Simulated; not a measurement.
# Hf2W4, a composed functional: a self-consistent calculation at fixed positions

Program: an electronic-structure code (development build), plane waves with its own PAW datasets. The cell is strained, with displaced atoms. It was generated, and needn't be a real material.

## Input

Lengths are in Å, energies in eV and positions fractional. Keys for the starting density, mixing and convergence are left out.

```yaml
crystal:
  lattice:
    - [-0.025079, 3.752901, 3.738047]
    - [3.66644, 0.013103, 3.699865]
    - [3.71635, 3.764629, -0.036807]
  atoms:
    - { symbol: Hf, position: [0.98454, 0.034764, 0.998059], spin: 0.0 }
    - { symbol: Hf, position: [0.256082, 0.258768, 0.236018], spin: 0.0 }
    - { symbol: W, position: [0.654268, 0.616101, 0.632926], spin: 1.0 }
    - { symbol: W, position: [0.136619, 0.596487, 0.630064], spin: 1.0 }
    - { symbol: W, position: [0.638504, 0.621702, 0.11966], spin: 1.0 }
    - { symbol: W, position: [0.629392, 0.135748, 0.615738], spin: 1.0 }
kpoints:
  mp_grid: { grid: [3, 3, 3], shift: [0, 0, 0] }
magnetization:
  spin_polarized: true
scf:
  occupations: { method: cold, width: 0.2107 }
hamiltonian:
  pseudopotentials: { kind: paw }
  xc:
    exchange: pbe
    correlation: pbe
    exx: { coeff: 0.144, omega: 0.319 }
basis:
  ecutwfc: 420
```

## Result

The hybrid ran on the mesh above. Its free energy and density were then corrected to a 4×4×4 mesh, by adding the change that a PBE run showed between the two meshes.

- Free energy: -72984.2322 eV per cell, -12164.0387 eV per atom (its zero depends on the PAW datasets)
- Valence electrons: 108
- k-points at the start of the run: 14
- Spin: collinear, with every site's spin moment under 0.01 μB

Electrons near each atom are the smooth valence density's integral over a sphere (radii in Å: Hf 1.40, W 1.40). The spheres may overlap, only waves up to 11 Å⁻¹ are summed, and the values aren't ionic charges.

| Atom | Electrons |
|---|---|
| Hf 1 | 24.06 |
| Hf 2 | 24.01 |
| W 3 | 12.91 |
| W 4 | 12.90 |
| W 5 | 12.86 |
| W 6 | 12.91 |

Long-wave Fourier components of the smooth valence density, as its integral over the cell times exp(-iG·r), in electrons:

| h k l | d, Å | Re | Im |
|---|---|---|---|
| 0 0 1 | 4.346 | 9.00 | -5.98 |
| 1 0 0 | 4.328 | 7.56 | -3.20 |
| 1 1 1 | 4.289 | 7.96 | 3.03 |
| 0 1 0 | 4.269 | 2.88 | -13.7 |
| 1 0 1 | 3.752 | -0.51 | 1.36 |
| 1 1 0 | 3.737 | -1.93 | -0.55 |
| 0 1 1 | 3.703 | 0.59 | -4.58 |
| 1 0 -1 | 2.657 | 31.6 | -1.02 |
| 2 1 1 | 2.648 | 32.1 | 0.23 |
| 0 1 -1 | 2.647 | 31.0 | -3.02 |
| 1 1 2 | 2.645 | 31.7 | 1.59 |
| 1 -1 0 | 2.627 | 30.7 | 4.29 |
| 1 2 1 | 2.604 | 30.3 | -3.06 |
| 1 0 2 | 2.267 | 18.9 | 21.9 |

This state isn't known to be the ground state.
